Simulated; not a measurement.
# RuNaO2, r2SCAN: a self-consistent calculation at fixed positions

Program: an electronic-structure code (development build), plane waves with its own PAW datasets. The cell is strained, with displaced atoms. It was generated, and needn't be a real material.

## Input

Lengths are in Å, energies in eV and positions fractional. Keys for the starting density, mixing and convergence are left out.

```yaml
crystal:
  lattice:
    - [1.499922, 2.671676, -0.006392]
    - [-1.526193, 2.686844, -0.019558]
    - [0.032736, -1.813458, 5.533739]
  atoms:
    - { symbol: Ru, position: [0.512634, 0.519372, 0.495781] }
    - { symbol: Na, position: [0.947416, 0.049657, 0.006394] }
    - { symbol: O, position: [0.253182, 0.203573, 0.683541] }
    - { symbol: O, position: [0.78072, 0.778864, 0.300737] }
kpoints:
  mp_grid: { grid: [7, 7, 3], shift: [0.5, 0.5, 0.5] }
magnetization:
  spin_polarized: false
scf:
  occupations: { method: fermi_dirac }
  lower_state_search: "off"
hamiltonian:
  pseudopotentials: { kind: paw }
  xc: r2scan
basis:
  ecutwfc: 500
```

## Result

- Free energy: -8516.0726 eV per cell, -2129.0182 eV per atom (its zero depends on the PAW datasets)
- Energy extrapolated to zero smearing: -8515.9899 eV per cell
- Valence electrons: 37
- k-points at the start of the run: 74
- Spin: not polarised

Electrons near each atom are the smooth valence density's integral over a sphere (radii in Å: Ru 1.40, Na 1.40, O 0.95). The spheres may overlap, only waves up to 11 Å⁻¹ are summed, and the values aren't ionic charges.

| Atom | Electrons |
|---|---|
| Ru 1 | 15.57 |
| Na 2 | 8.41 |
| O 3 | 5.76 |
| O 4 | 5.75 |

Long-wave Fourier components of the smooth valence density, as the integral over the cell of the density times exp(-iG·r), in electrons:

| h k l | d, Å | Re | Im |
|---|---|---|---|
| 0 0 1 | 5.525 | -9.52 | -0.89 |
| 0 0 2 | 2.762 | 8.87 | -0.68 |
| 1 1 -1 | 2.649 | -1.63 | 2.25 |
| 0 1 0 | 2.608 | -0.47 | -0.82 |
| 1 0 0 | 2.593 | -1.71 | 2.64 |
| 1 1 0 | 2.542 | 6.65 | -1.13 |
| 0 1 -1 | 2.530 | 6.13 | -2.91 |
| 1 0 -1 | 2.499 | 6.25 | 2.56 |
| 1 1 -2 | 2.260 | 18.9 | -2.15 |
| 1 0 1 | 2.219 | 18.5 | 0.93 |
| 0 1 1 | 2.218 | 17.8 | -2.03 |
| 0 1 -2 | 2.080 | 2.18 | -0.30 |
| 1 1 1 | 2.074 | 3.34 | 0.96 |
| 1 0 -2 | 2.055 | 2.58 | 2.22 |

This state isn't known to be the ground state.
